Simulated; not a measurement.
# WCl8S2, r2SCAN with spin-orbit coupling: a self-consistent calculation at fixed positions

Program: an electronic-structure code (development build), plane waves with its own PAW datasets. The cell is a crystal's, with a point defect. It was generated, and needn't be a real material.

## Input

Lengths are in Å, energies in eV and positions fractional. Keys for the starting density, mixing and convergence are left out.

```yaml
crystal:
  lattice:
    - [8.226023, 0.101284, -0.152288]
    - [-2.123648, 5.563259, 0.040003]
    - [-1.824349, -0.160781, 6.958368]
  atoms:
    - { symbol: W, position: [0.208694, 0.846475, 0.751838] }
    - { symbol: Cl, position: [0.532792, 0.081795, 0.260293] }
    - { symbol: Cl, position: [0.474588, 0.926578, 0.743509] }
    - { symbol: Cl, position: [0.086301, 0.119663, 0.350733] }
    - { symbol: Cl, position: [0.921057, 0.888448, 0.650214] }
    - { symbol: S, position: [0.716284, 0.321024, 0.977649] }
    - { symbol: S, position: [0.291116, 0.690561, 0.029566] }
    - { symbol: Cl, position: [0.739349, 0.460027, 0.461294] }
    - { symbol: Cl, position: [0.296954, 0.558499, 0.555698] }
    - { symbol: Cl, position: [0.903822, 0.753802, 0.165629] }
    - { symbol: Cl, position: [0.11293, 0.248176, 0.838137] }
kpoints:
  mp_grid: { grid: [3, 3, 3], shift: [0.5, 0.5, 0.5] }
magnetization:
  noncollinear: true
  spin_orbit: true
scf:
  occupations: { method: fermi_dirac }
hamiltonian:
  pseudopotentials: { kind: paw_fr }
  xc: r2scan
basis:
  ecutwfc: 500
```

## Result

- Free energy: -20845.8272 eV per cell, -1895.0752 eV per atom (its zero depends on the PAW datasets)
- Energy extrapolated to zero smearing: -20845.7143 eV per cell
- Valence electrons: 82
- k-points at the start of the run: 14
- Spin: spinor wavefunctions, with every site's spin moment under 0.01 μB

Electrons near each atom are the smooth valence density's integral over a sphere (radii in Å: W 1.40, Cl 1.28, S 1.32). The spheres may overlap, only waves up to 11 Å⁻¹ are summed, and the values aren't ionic charges.

| Atom | Electrons |
|---|---|
| W 1 | 12.49 |
| Cl 2 | 5.96 |
| Cl 3 | 6.40 |
| Cl 4 | 6.03 |
| Cl 5 | 6.17 |
| S 6 | 4.74 |
| S 7 | 5.25 |
| Cl 8 | 5.98 |
| Cl 9 | 6.11 |
| Cl 10 | 5.97 |
| Cl 11 | 6.09 |

Long-wave Fourier components of the smooth valence density, as its integral over the cell times exp(-iG·r), in electrons:

| h k l | d, Å | Re | Im |
|---|---|---|---|
| 1 0 0 | 7.452 | 6.96 | -11.9 |
| 0 0 1 | 6.923 | -3.04 | 12.1 |
| 1 0 -1 | 5.902 | -17.0 | -2.84 |
| 0 1 0 | 5.588 | 10.4 | 9.27 |
| 1 -1 0 | 5.440 | -8.48 | -8.67 |
| 1 -1 -1 | 4.688 | -4.64 | 5.90 |
| 1 0 1 | 4.516 | 13.9 | 1.19 |
| 0 1 -1 | 4.391 | 10.7 | -5.32 |
| 0 1 1 | 4.307 | -7.71 | 5.09 |
| 1 -1 1 | 3.959 | -8.86 | -5.71 |
| 1 1 0 | 3.884 | 10.2 | -3.84 |
| 2 -1 0 | 3.738 | 31.4 | 1.43 |
| 2 0 0 | 3.726 | -6.86 | -2.96 |
| 2 0 -1 | 3.712 | -2.08 | 6.59 |

A later search on this cell and these settings reached a lower state, so the state above isn't the ground state.
